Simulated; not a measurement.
# CuZr2O4, PBEsol +U with spin-orbit coupling: a self-consistent calculation at fixed positions

Program: an electronic-structure code (development build), plane waves with its own PAW datasets. The cell is a known structure type with other elements put in, then strained and with its atoms displaced. It was generated, and needn't be a real material.

## Input

Lengths are in Å, energies in eV and positions fractional. Keys for the starting density, mixing and convergence are left out.

```yaml
crystal:
  lattice:
    - [-0.003341, 3.594156, -0.009273]
    - [3.500279, -0.003341, -0.025609]
    - [1.787972, 1.809712, -5.69143]
  atoms:
    - { symbol: Cu, position: [0.974729, 0.018884, 0.99676], spin: 1, spin_axis: [0.2868, 0.29029, -0.91295] }
    - { symbol: Zr, position: [0.373515, 0.352108, 0.309471] }
    - { symbol: Zr, position: [0.646382, 0.64741, 0.704822] }
    - { symbol: O, position: [0.50851, 0.032944, 0.996022] }
    - { symbol: O, position: [0.996251, 0.503483, 0.000182] }
    - { symbol: O, position: [0.752199, 0.26309, 0.493494] }
    - { symbol: O, position: [0.261864, 0.753706, 0.495133] }
kpoints:
  mp_grid: { grid: [5, 5, 3], shift: [0.5, 0.0, 0.5] }
magnetization:
  noncollinear: true
  spin_orbit: true
scf:
  occupations: { method: fermi_dirac }
hamiltonian:
  pseudopotentials: { kind: paw_fr }
  xc: pbesol
  hubbard:
    projectors: all-electron-ortho-atomic
    sites: [{ species: Cu, l: d, u_eff: 1.21 }]
basis:
  ecutwfc: 420
```

## Result

- Free energy: -17095.5910 eV per cell, -2442.2273 eV per atom (its zero depends on the PAW datasets)
- Energy extrapolated to zero smearing: -17095.5420 eV per cell
- Valence electrons: 67
- k-points at the start of the run: 75
- Spin: spinor wavefunctions, with every site's spin moment under 0.01 μB

Electrons near each atom are the smooth valence density's integral over a sphere (radii in Å: Cu 1.40, Zr 1.40, O 0.95). The spheres may overlap, only waves up to 11 Å⁻¹ are summed, and the values aren't ionic charges.

| Atom | Electrons |
|---|---|
| Cu 1 | 21.00 |
| Zr 2 | 10.49 |
| Zr 3 | 10.31 |
| O 4 | 5.85 |
| O 5 | 5.85 |
| O 6 | 5.88 |
| O 7 | 5.88 |

Eigenvalues of the Hubbard occupation matrices (spin and orbital together):

- Cu 1 3d: 0.85 0.85 0.92 0.92 0.98 0.98 0.99 0.99 0.99 0.99

Long-wave Fourier components of the smooth valence density, as its integral over the cell times exp(-iG·r), in electrons:

| h k l | d, Å | Re | Im |
|---|---|---|---|
| 0 0 1 | 5.673 | 11.3 | 0.39 |
| 1 0 1 | 3.431 | 8.69 | 3.71 |
| 1 0 0 | 3.421 | 6.03 | 3.36 |
| 0 1 1 | 3.358 | 7.85 | -1.92 |
| 0 1 0 | 3.331 | 6.81 | -2.68 |
| 0 0 2 | 2.837 | 22.6 | 2.19 |
| 1 0 2 | 2.612 | 22.6 | 1.28 |
| 1 0 -1 | 2.599 | 22.7 | 2.10 |
| 0 1 2 | 2.587 | 22.6 | -2.41 |
| 0 1 -1 | 2.551 | 22.5 | -2.27 |
| 1 -1 0 | 2.510 | 6.54 | 2.17 |
| 1 1 1 | 2.505 | 6.99 | 1.21 |
| 1 1 2 | 2.303 | 9.22 | 2.14 |
| 1 -1 -1 | 2.301 | 10.2 | 2.40 |

This state isn't known to be the ground state.
